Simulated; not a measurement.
# O6Li2V2, PBE: a self-consistent calculation at fixed positions

Program: an electronic-structure code (development build), plane waves with its own PAW datasets. The cell is a known structure type with other elements put in, at an estimated volume. It was generated, and needn't be a real material.

## Input

Lengths are in Å, energies in eV and positions fractional. Keys for the starting density, mixing and convergence are left out.

```yaml
crystal:
  lattice:
    - [2.52778227, 4.37824316, 0.0]
    - [-2.52778227, 4.37824316, 0.0]
    - [0.0, -2.91882877, 4.54188208]
  atoms:
    - { symbol: O, position: [0.12973, 0.38053, 0.24999] }
    - { symbol: O, position: [0.73973, 0.12973, 0.24999] }
    - { symbol: O, position: [0.38053, 0.73973, 0.24999] }
    - { symbol: O, position: [0.23973, 0.88053, 0.74999] }
    - { symbol: O, position: [0.88053, 0.62973, 0.74999] }
    - { symbol: O, position: [0.62973, 0.23973, 0.74999] }
    - { symbol: Li, position: [0.3014, 0.3014, 0.9042] }
    - { symbol: Li, position: [0.8014, 0.8014, 0.4042] }
    - { symbol: V, position: [0.0198, 0.0198, 0.0594] }
    - { symbol: V, position: [0.5198, 0.5198, 0.5594] }
kpoints:
  mp_grid: { grid: [4, 4, 4], shift: [0.0, 0.0, 0.0] }
magnetization:
  spin_polarized: false
scf:
  occupations: { method: fermi_dirac }
hamiltonian:
  pseudopotentials: { kind: paw }
  xc: pbe
basis:
  ecutwfc: 420
```

## Result

- Free energy: -9645.9849 eV per cell, -964.5985 eV per atom (its zero depends on the PAW datasets)
- Energy extrapolated to zero smearing: -9645.9847 eV per cell
- Valence electrons: 68
- k-points at the start of the run: 13
- Spin: not polarised

Electrons near each atom are the smooth valence density's integral over a sphere (radii in Å: O 0.95, Li 1.40, V 1.40). The spheres may overlap, only waves up to 11 Å⁻¹ are summed, and the values aren't ionic charges.

| Atom | Electrons |
|---|---|
| O 1 | 5.64 |
| O 2 | 5.64 |
| O 3 | 5.64 |
| O 4 | 5.64 |
| O 5 | 5.64 |
| O 6 | 5.64 |
| Li 7 | 3.37 |
| Li 8 | 3.37 |
| V 9 | 13.15 |
| V 10 | 13.15 |

Long-wave Fourier components of the smooth valence density, as the integral over the cell of the density times exp(-iG·r), in electrons:

| h k l | d, Å | Re | Im |
|---|---|---|---|
| 0 1 -1 | 3.683 | 18.6 | 1.01 |
| 1 0 -1 | 3.683 | 18.6 | 1.01 |
| 1 1 0 | 3.683 | 18.6 | -1.01 |
| 0 1 1 | 2.688 | 10.6 | -9.71 |
| 1 0 1 | 2.688 | 10.6 | -9.71 |
| 1 1 -2 | 2.688 | 10.6 | 9.71 |
| 1 2 -1 | 2.528 | 6.55 | 0.00 |
| 2 1 -1 | 2.528 | 6.55 | 0.00 |
| 1 -1 0 | 2.528 | 6.55 | 0.00 |
| 0 0 2 | 2.271 | -10.5 | -5.85 |
| 1 2 0 | 2.209 | 16.4 | 0.05 |
| 1 2 -2 | 2.209 | -16.4 | 0.05 |
| 2 1 0 | 2.209 | -16.4 | -0.05 |
| 2 1 -2 | 2.209 | 16.4 | -0.05 |

This state isn't known to be the ground state.
